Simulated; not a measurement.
# Se8Sc4Mn2, RPBE: a self-consistent calculation at fixed positions

Program: an electronic-structure code (development build), plane waves with its own PAW datasets. The cell is a known structure type with other elements put in, at an estimated volume. It was generated, and needn't be a real material.

## Input

Lengths are in Å, energies in eV and positions fractional. Keys for the starting density, mixing and convergence are left out.

```yaml
crystal:
  lattice:
    - [0.0, 5.546386, 5.546386]
    - [5.546386, 0.0, 5.546386]
    - [5.546386, 5.546386, 0.0]
  atoms:
    - { symbol: Se, position: [0.25737, 0.25737, 0.25737] }
    - { symbol: Se, position: [0.27211, 0.74263, 0.74263] }
    - { symbol: Se, position: [0.25737, 0.25737, 0.72789] }
    - { symbol: Se, position: [0.74263, 0.27211, 0.74263] }
    - { symbol: Se, position: [0.72789, 0.25737, 0.25737] }
    - { symbol: Se, position: [0.74263, 0.74263, 0.74263] }
    - { symbol: Se, position: [0.25737, 0.72789, 0.25737] }
    - { symbol: Se, position: [0.74263, 0.74263, 0.27211] }
    - { symbol: Sc, position: [0.5, 0.5, 0.5] }
    - { symbol: Sc, position: [0.0, 0.5, 0.5] }
    - { symbol: Sc, position: [0.5, 0.5, 0.0] }
    - { symbol: Sc, position: [0.5, 0.0, 0.5] }
    - { symbol: Mn, position: [0.125, 0.125, 0.125] }
    - { symbol: Mn, position: [0.875, 0.875, 0.875] }
kpoints:
  mp_grid: { grid: [3, 3, 3], shift: [0.0, 0.0, 0.0] }
magnetization:
  spin_polarized: false
scf:
  occupations: { method: fermi_dirac, width: 0.0447 }
  lower_state_search: "off"
hamiltonian:
  pseudopotentials: { kind: paw }
  xc: rpbe
basis:
  ecutwfc: 420
```

## Result

- Free energy: -60181.4787 eV per cell, -4298.6771 eV per atom (its zero depends on the PAW datasets)
- Energy extrapolated to zero smearing: -60181.4134 eV per cell
- Valence electrons: 202
- k-points at the start of the run: 4
- Spin: not polarised

Electrons near each atom are the smooth valence density's integral over a sphere (radii in Å: Se 1.40, Sc 1.40, Mn 1.40). The spheres may overlap, only waves up to 11 Å⁻¹ are summed, and the values aren't ionic charges.

| Atom | Electrons |
|---|---|
| Se 1 | 15.13 |
| Se 2 | 15.13 |
| Se 3 | 15.13 |
| Se 4 | 15.13 |
| Se 5 | 15.13 |
| Se 6 | 15.13 |
| Se 7 | 15.13 |
| Se 8 | 15.13 |
| Sc 9 | 9.54 |
| Sc 10 | 9.54 |
| Sc 11 | 9.54 |
| Sc 12 | 9.54 |
| Mn 13 | 14.13 |
| Mn 14 | 14.13 |

Long-wave Fourier components of the smooth valence density, as its integral over the cell times exp(-iG·r), in electrons:

| h k l | d, Å | Re | Im |
|---|---|---|---|
| 0 0 1 | 6.404 | -7.62 | 0.00 |
| 0 1 0 | 6.404 | -7.62 | 0.00 |
| 1 0 0 | 6.404 | -7.62 | 0.00 |
| 1 1 1 | 6.404 | 7.62 | 0.00 |
| 0 1 -1 | 3.922 | 24.4 | 0.00 |
| 1 0 -1 | 3.922 | 24.4 | 0.00 |
| 1 1 2 | 3.922 | -24.4 | 0.00 |
| 1 2 1 | 3.922 | -24.4 | 0.00 |
| 1 -1 0 | 3.922 | 24.4 | 0.00 |
| 2 1 1 | 3.922 | -24.4 | 0.00 |
| 0 1 2 | 3.345 | -27.0 | 0.00 |
| 0 2 1 | 3.345 | -27.0 | 0.00 |
| 1 0 2 | 3.345 | -27.0 | 0.00 |
| 1 1 -1 | 3.345 | 27.0 | 0.00 |

This state isn't known to be the ground state.
